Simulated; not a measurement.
# Na3SO4F, r2SCAN: a self-consistent calculation at fixed positions

Program: an electronic-structure code (development build), plane waves with its own PAW datasets. The cell is a slab in vacuum. It was generated, and needn't be a real material.

## Input

Lengths are in Å, energies in eV and positions fractional. Keys for the starting density, mixing and convergence are left out.

```yaml
crystal:
  lattice:
    - [4.820296, 0.0, 0.0]
    - [-0.187213, -4.810622, 0.0]
    - [0.0, 0.0, 20.24839071]
  atoms:
    - { symbol: Na, position: [0.489616, 0.986048, 0.46455684] }
    - { symbol: Na, position: [0.984279, 0.491205, 0.4634169] }
    - { symbol: Na, position: [0.477429, 0.46289, 0.58021355] }
    - { symbol: S, position: [0.492459, 0.48111, 0.46286673] }
    - { symbol: O, position: [0.306795, 0.300989, 0.41978645] }
    - { symbol: O, position: [0.6561, 0.308963, 0.50289957] }
    - { symbol: O, position: [0.313348, 0.650037, 0.50360982] }
    - { symbol: O, position: [0.662762, 0.664966, 0.42189362] }
    - { symbol: F, position: [0.979037, 0.971884, 0.58010571] }
kpoints:
  mp_grid: { grid: [4, 4, 1], shift: [0.5, 0.5, 0.0] }
magnetization:
  spin_polarized: false
scf:
  occupations: { method: fermi_dirac }
  lower_state_search: "off"
hamiltonian:
  pseudopotentials: { kind: paw }
  xc: r2scan
efield:
  axis: 3
  dipole_correction: true
basis:
  ecutwfc: 500
```

## Result

- Free energy: -8454.4018 eV per cell, -939.3780 eV per atom (its zero depends on the PAW datasets)
- Energy extrapolated to zero smearing: -8454.4018 eV per cell
- Valence electrons: 64
- k-points at the start of the run: 8
- Spin: not polarised

Electrons near each atom are the smooth valence density's integral over a sphere (radii in Å: Na 1.40, S 1.32, O 0.95, F 0.96). The spheres may overlap, only waves up to 11 Å⁻¹ are summed, and the values aren't ionic charges.

| Atom | Electrons |
|---|---|
| Na 1 | 9.58 |
| Na 2 | 9.51 |
| Na 3 | 8.78 |
| S 4 | 10.90 |
| O 5 | 5.99 |
| O 6 | 6.18 |
| O 7 | 6.11 |
| O 8 | 6.08 |
| F 9 | 6.65 |

Long-wave Fourier components of the smooth valence density, as its integral over the cell times exp(-iG·r), in electrons:

| h k l | d, Å | Re | Im |
|---|---|---|---|
| 0 0 1 | 20.248 | -59.4 | -3.13 |
| 0 0 2 | 10.124 | 46.8 | 6.16 |
| 0 0 3 | 6.750 | -29.7 | -9.01 |
| 0 0 4 | 5.062 | 12.4 | 11.6 |
| 1 0 0 | 4.817 | -14.7 | -1.12 |
| 0 1 0 | 4.811 | -14.4 | -1.94 |
| 1 0 1 | 4.686 | 13.7 | 3.68 |
| 1 0 -1 | 4.686 | 14.0 | -1.68 |
| 0 1 1 | 4.680 | 13.4 | 4.44 |
| 0 1 -1 | 4.680 | 13.6 | -0.92 |
| 1 0 2 | 4.349 | -11.2 | -5.29 |
| 1 0 -2 | 4.349 | -11.6 | 3.92 |
| 0 1 2 | 4.345 | -11.0 | -5.90 |
| 0 1 -2 | 4.345 | -11.3 | 3.35 |

This state isn't known to be the ground state.
